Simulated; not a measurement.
# Pb2Tl4Zr2Se8, r2SCAN: a self-consistent calculation at fixed positions

Program: an electronic-structure code (development build), plane waves with its own PAW datasets. The cell is a slab in vacuum. It was generated, and needn't be a real material.

## Input

Lengths are in Å, energies in eV and positions fractional. Keys for the starting density, mixing and convergence are left out.

```yaml
crystal:
  lattice:
    - [9.679277, 0.0, 0.0]
    - [-2.575656, -8.450168, 0.0]
    - [0.0, 0.0, 22.10054373]
  atoms:
    - { symbol: Pb, position: [0.636143, 0.615632, 0.51243136] }
    - { symbol: Pb, position: [0.016211, 0.946646, 0.56790791] }
    - { symbol: Tl, position: [0.649745, 0.079843, 0.50355574] }
    - { symbol: Tl, position: [0.901676, 0.393942, 0.38460592] }
    - { symbol: Tl, position: [0.991762, 0.436706, 0.57044434] }
    - { symbol: Tl, position: [0.259993, 0.737768, 0.4602244] }
    - { symbol: Zr, position: [0.882948, 0.869189, 0.38909452] }
    - { symbol: Zr, position: [0.257105, 0.234963, 0.4516163] }
    - { symbol: Se, position: [0.975001, 0.166708, 0.47501836] }
    - { symbol: Se, position: [0.321541, 0.080953, 0.54906387] }
    - { symbol: Se, position: [0.668622, 0.420029, 0.61072061] }
    - { symbol: Se, position: [0.317273, 0.461394, 0.54085453] }
    - { symbol: Se, position: [0.628067, 0.8225, 0.41561601] }
    - { symbol: Se, position: [0.928814, 0.700895, 0.47137902] }
    - { symbol: Se, position: [0.533609, 0.322558, 0.42194762] }
    - { symbol: Se, position: [0.661081, 0.8165, 0.61539408] }
kpoints:
  mp_grid: { grid: [2, 2, 1], shift: [0.0, 0.0, 0.0] }
magnetization:
  spin_polarized: false
scf:
  occupations: { method: fermi_dirac, width: 0.0229 }
  lower_state_search: "off"
hamiltonian:
  pseudopotentials: { kind: paw }
  xc: r2scan
efield:
  axis: 3
  dipole_correction: true
basis:
  ecutwfc: 500
```

## Result

- Free energy: -121893.2169 eV per cell, -7618.3261 eV per atom (its zero depends on the PAW datasets)
- Energy extrapolated to zero smearing: -121893.2015 eV per cell
- Valence electrons: 232
- k-points at the start of the run: 4
- Spin: not polarised

Electrons near each atom are the smooth valence density's integral over a sphere (radii in Å: Pb 1.40, Tl 1.40, Zr 1.40, Se 1.40). The spheres may overlap, only waves up to 11 Å⁻¹ are summed, and the values aren't ionic charges.

| Atom | Electrons |
|---|---|
| Pb 1 | 11.94 |
| Pb 2 | 11.82 |
| Tl 3 | 11.17 |
| Tl 4 | 11.13 |
| Tl 5 | 11.16 |
| Tl 6 | 11.15 |
| Zr 7 | 10.04 |
| Zr 8 | 9.85 |
| Se 9 | 15.05 |
| Se 10 | 14.90 |
| Se 11 | 14.75 |
| Se 12 | 14.89 |
| Se 13 | 15.09 |
| Se 14 | 15.15 |
| Se 15 | 14.95 |
| Se 16 | 14.76 |

Long-wave Fourier components of the smooth valence density, as its integral over the cell times exp(-iG·r), in electrons:

| h k l | d, Å | Re | Im |
|---|---|---|---|
| 0 0 1 | 22.101 | -206 | -1.28 |
| 0 0 2 | 11.050 | 141 | 2.76 |
| 1 0 0 | 9.259 | -0.28 | 32.3 |
| 1 0 1 | 8.540 | 0.95 | -29.9 |
| 1 0 -1 | 8.540 | -1.90 | -14.3 |
| 0 1 0 | 8.450 | -5.79 | 0.85 |
| 0 1 1 | 7.893 | 3.08 | -2.84 |
| 0 1 -1 | 7.893 | 4.55 | 4.17 |
| 1 -1 0 | 7.409 | 34.7 | -5.36 |
| 0 0 3 | 7.367 | -63.9 | -4.62 |
| 1 0 2 | 7.097 | -2.00 | 7.29 |
| 1 0 -2 | 7.097 | 7.29 | -11.8 |
| 1 -1 1 | 7.025 | -28.2 | 8.84 |
| 1 -1 -1 | 7.025 | -34.0 | 0.29 |

This state isn't known to be the ground state.
